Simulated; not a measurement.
# F3RbCa, PBE: a self-consistent calculation at fixed positions

Program: an electronic-structure code (development build), plane waves with its own PAW datasets. The cell matches entry 1530112 of the Crystallography Open Database, at 0.991 times its volume per atom.

## Input

Lengths are in Å, energies in eV and positions fractional. Keys for the starting density, mixing and convergence are left out.

```yaml
crystal:
  lattice:
    - [4.430818, 0.0, 0.0]
    - [0.0, 4.430818, 0.0]
    - [0.0, 0.0, 4.430818]
  atoms:
    - { symbol: F, position: [0.0, 0.5, 0.5] }
    - { symbol: F, position: [0.5, 0.0, 0.5] }
    - { symbol: F, position: [0.5, 0.5, 0.0] }
    - { symbol: Rb, position: [0.0, 0.0, 0.0] }
    - { symbol: Ca, position: [0.5, 0.5, 0.5] }
kpoints:
  mp_grid: { grid: [4, 4, 4], shift: [0.0, 0.0, 0.0] }
magnetization:
  spin_polarized: false
scf:
  occupations: { method: fermi_dirac }
  lower_state_search: "off"
hamiltonian:
  pseudopotentials: { kind: paw }
  xc: pbe
basis:
  ecutwfc: 420
```

## Result

- Free energy: -7518.1898 eV per cell, -1503.6380 eV per atom (its zero depends on the PAW datasets)
- Energy extrapolated to zero smearing: -7518.1898 eV per cell
- Valence electrons: 40
- k-points at the start of the run: 10
- Spin: not polarised

Electrons near each atom are the smooth valence density's integral over a sphere (radii in Å: F 0.96, Rb 1.40, Ca 1.40). The spheres may overlap, only waves up to 11 Å⁻¹ are summed, and the values aren't ionic charges.

| Atom | Electrons |
|---|---|
| F 1 | 6.72 |
| F 2 | 6.72 |
| F 3 | 6.72 |
| Rb 4 | 7.45 |
| Ca 5 | 8.75 |

Long-wave Fourier components of the smooth valence density, as the integral over the cell of the density times exp(-iG·r), in electrons:

| h k l | d, Å | Re | Im |
|---|---|---|---|
| 0 0 1 | 4.431 | -7.67 | 0.00 |
| 0 1 0 | 4.431 | -7.67 | 0.00 |
| 1 0 0 | 4.431 | -7.67 | 0.00 |
| 0 1 1 | 3.133 | 4.59 | 0.00 |
| 0 1 -1 | 3.133 | 4.59 | 0.00 |
| 1 0 1 | 3.133 | 4.59 | 0.00 |
| 1 0 -1 | 3.133 | 4.59 | 0.00 |
| 1 1 0 | 3.133 | 4.59 | 0.00 |
| 1 -1 0 | 3.133 | 4.59 | 0.00 |
| 1 1 1 | 2.558 | 13.4 | 0.00 |
| 1 1 -1 | 2.558 | 13.4 | 0.00 |
| 1 -1 1 | 2.558 | 13.4 | 0.00 |
| 1 -1 -1 | 2.558 | 13.4 | 0.00 |
| 0 0 2 | 2.215 | 20.0 | 0.00 |

This state isn't known to be the ground state.
